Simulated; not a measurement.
# Tb2Cu2H2, PBEsol: a self-consistent calculation at fixed positions

Program: an electronic-structure code (development build), plane waves with its own PAW datasets. The cell is a known structure type with other elements put in, at an estimated volume. It was generated, and needn't be a real material.

## Input

Lengths are in Å, energies in eV and positions fractional. Keys for the starting density, mixing and convergence are left out.

```yaml
crystal:
  lattice:
    - [3.8844693, 0.0, 0.0]
    - [-1.94223515, 3.36405077, 0.0]
    - [0.0, 0.0, 7.42648644]
  atoms:
    - { symbol: Tb, position: [0.0, 0.0, 0.0], spin: 6, spin_axis: [0.0, 0.0, 1.0] }
    - { symbol: Tb, position: [0.0, 0.0, 0.5], spin: 6, spin_axis: [0.0, 0.0, 1.0] }
    - { symbol: Cu, position: [0.3333, 0.6667, 0.25], spin: 1, spin_axis: [0.0, 0.0, 1.0] }
    - { symbol: Cu, position: [0.6666, 0.3333, 0.75], spin: 1, spin_axis: [0.0, 0.0, 1.0] }
    - { symbol: H, position: [0.3333, 0.6667, 0.75] }
    - { symbol: H, position: [0.6666, 0.3333, 0.25] }
kpoints:
  mp_grid: { grid: [5, 5, 3], shift: [0.0, 0.0, 0.5] }
magnetization:
  noncollinear: true
  spin_orbit: false
scf:
  occupations: { method: cold, width: 0.0169 }
hamiltonian:
  pseudopotentials: { kind: paw }
  xc: pbesol
basis:
  ecutwfc: 420
```

## Result

- Free energy: -32882.6833 eV per cell, -5480.4472 eV per atom (its zero depends on the PAW datasets)
- Energy extrapolated to zero smearing: -32882.6835 eV per cell
- Valence electrons: 78
- k-points at the start of the run: 18
- Spin: spinor wavefunctions
- Total spin moment of the cell: about (0.0, 0.0, -11.6) μB

Electrons near each atom are the smooth valence density's integral over a sphere (radii in Å: Tb 1.40, Cu 1.40, H 0.66). The spheres may overlap, only waves up to 11 Å⁻¹ are summed, and the values aren't ionic charges. The spin moments are the program's own, under a smooth weight round each atom that overlaps its neighbours', so an atom can show some of a neighbour's spin and they needn't add up to the total.

| Atom | Electrons | Spin moment (x, y, z), μB |
|---|---|---|
| Tb 1 | 16.73 | 0.00, 0.00, -5.56 |
| Tb 2 | 16.73 | 0.00, 0.00, -5.56 |
| Cu 3 | 18.54 | 0.00, 0.00, 0.01 |
| Cu 4 | 18.54 | 0.00, 0.00, 0.01 |
| H 5 | 0.50 | 0.00, 0.00, 0.01 |
| H 6 | 0.50 | 0.00, 0.00, 0.01 |

Long-wave Fourier components of the smooth valence density, as its integral over the cell times exp(-iG·r), in electrons:

| h k l | d, Å | Re | Im |
|---|---|---|---|
| 0 0 2 | 3.713 | -6.45 | 0.00 |
| 0 1 0 | 3.364 | 8.96 | 0.00 |
| 1 0 0 | 3.364 | 8.95 | -0.01 |
| 1 -1 0 | 3.364 | 8.95 | -0.01 |
| 0 1 1 | 3.064 | 24.3 | 0.00 |
| 0 1 -1 | 3.064 | -24.3 | 0.00 |
| 1 0 1 | 3.064 | -24.3 | -0.01 |
| 1 0 -1 | 3.064 | 24.3 | 0.01 |
| 1 -1 1 | 3.064 | 24.3 | 0.01 |
| 1 -1 -1 | 3.064 | -24.3 | -0.01 |
| 0 1 2 | 2.493 | 33.4 | 0.00 |
| 0 1 -2 | 2.493 | 33.4 | 0.00 |
| 1 0 2 | 2.493 | 33.4 | 0.00 |
| 1 0 -2 | 2.493 | 33.4 | 0.00 |

This state isn't known to be the ground state. An open f shell has many self-consistent states, and a run often ends in a higher one.
